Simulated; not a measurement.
# Rh3BHo, a composed functional: a self-consistent calculation at fixed positions

Program: an electronic-structure code (development build), plane waves with its own PAW datasets. The cell is a known structure type with other elements put in, at an estimated volume. It was generated, and needn't be a real material.

## Input

Lengths are in Å, energies in eV and positions fractional. Keys for the starting density, mixing and convergence are left out.

```yaml
crystal:
  lattice:
    - [4.162631, 0.0, 0.0]
    - [0.0, 4.162631, 0.0]
    - [0.0, 0.0, 4.162631]
  atoms:
    - { symbol: Rh, position: [0.0, 0.5, 0.5], spin: 1.0 }
    - { symbol: Rh, position: [0.5, 0.0, 0.5], spin: -1.0 }
    - { symbol: Rh, position: [0.5, 0.5, 0.0], spin: 1.0 }
    - { symbol: B, position: [0.5, 0.5, 0.5] }
    - { symbol: Ho, position: [0.0, 0.0, 0.0], spin: -4.0 }
kpoints:
  mp_grid: { grid: [3, 3, 3], shift: [0, 0, 0] }
magnetization:
  spin_polarized: true
scf:
  occupations: { method: gaussian, width: 0.1529 }
hamiltonian:
  pseudopotentials: { kind: paw }
  xc:
    exchange: hjs_pbesol
    correlation: pbesol
    exx: { coeff: 0.181, omega: 0.219 }
basis:
  ecutwfc: 420
```

## Result

The hybrid ran on the mesh above. Its free energy and density were then corrected to a 4×4×4 mesh, by adding the change that a PBEsol run showed between the two meshes.

- Free energy: -30445.4838 eV per cell, -6089.0968 eV per atom (its zero depends on the PAW datasets)
- Valence electrons: 75
- Spin: collinear
- Total spin moment of the cell: about -3.9 μB

Electrons near each atom are the smooth valence density's integral over a sphere (radii in Å: Rh 1.40, B 1.15, Ho 1.40). The spheres may overlap, only waves up to 11 Å⁻¹ are summed, and the values aren't ionic charges. The spin moments are the program's own, from other spheres that don't overlap.

| Atom | Electrons | Spin moment, μB |
|---|---|---|
| Rh 1 | 16.53 | 0.07 |
| Rh 2 | 16.53 | 0.07 |
| Rh 3 | 16.53 | 0.07 |
| B 4 | 3.47 | -0.01 |
| Ho 5 | 18.88 | -4.02 |

Long-wave Fourier components of the smooth valence density, as its integral over the cell times exp(-iG·r), in electrons:

| h k l | d, Å | Re | Im |
|---|---|---|---|
| 0 0 1 | 4.163 | 0.95 | 0.00 |
| 0 1 0 | 4.163 | 0.95 | 0.00 |
| 1 0 0 | 4.163 | 0.95 | 0.00 |
| 0 1 1 | 2.943 | 3.93 | 0.00 |
| 0 1 -1 | 2.943 | 3.93 | 0.00 |
| 1 0 1 | 2.943 | 3.92 | 0.00 |
| 1 0 -1 | 2.943 | 3.92 | 0.00 |
| 1 1 0 | 2.943 | 3.93 | 0.00 |
| 1 -1 0 | 2.943 | 3.93 | 0.00 |
| 1 1 1 | 2.403 | 35.9 | 0.00 |
| 1 1 -1 | 2.403 | 35.9 | 0.00 |
| 1 -1 1 | 2.403 | 35.9 | 0.00 |
| 1 -1 -1 | 2.403 | 35.9 | 0.00 |
| 0 0 2 | 2.081 | 31.4 | 0.00 |

This state isn't known to be the ground state. An open f shell has many self-consistent states, and a run often ends in a higher one.
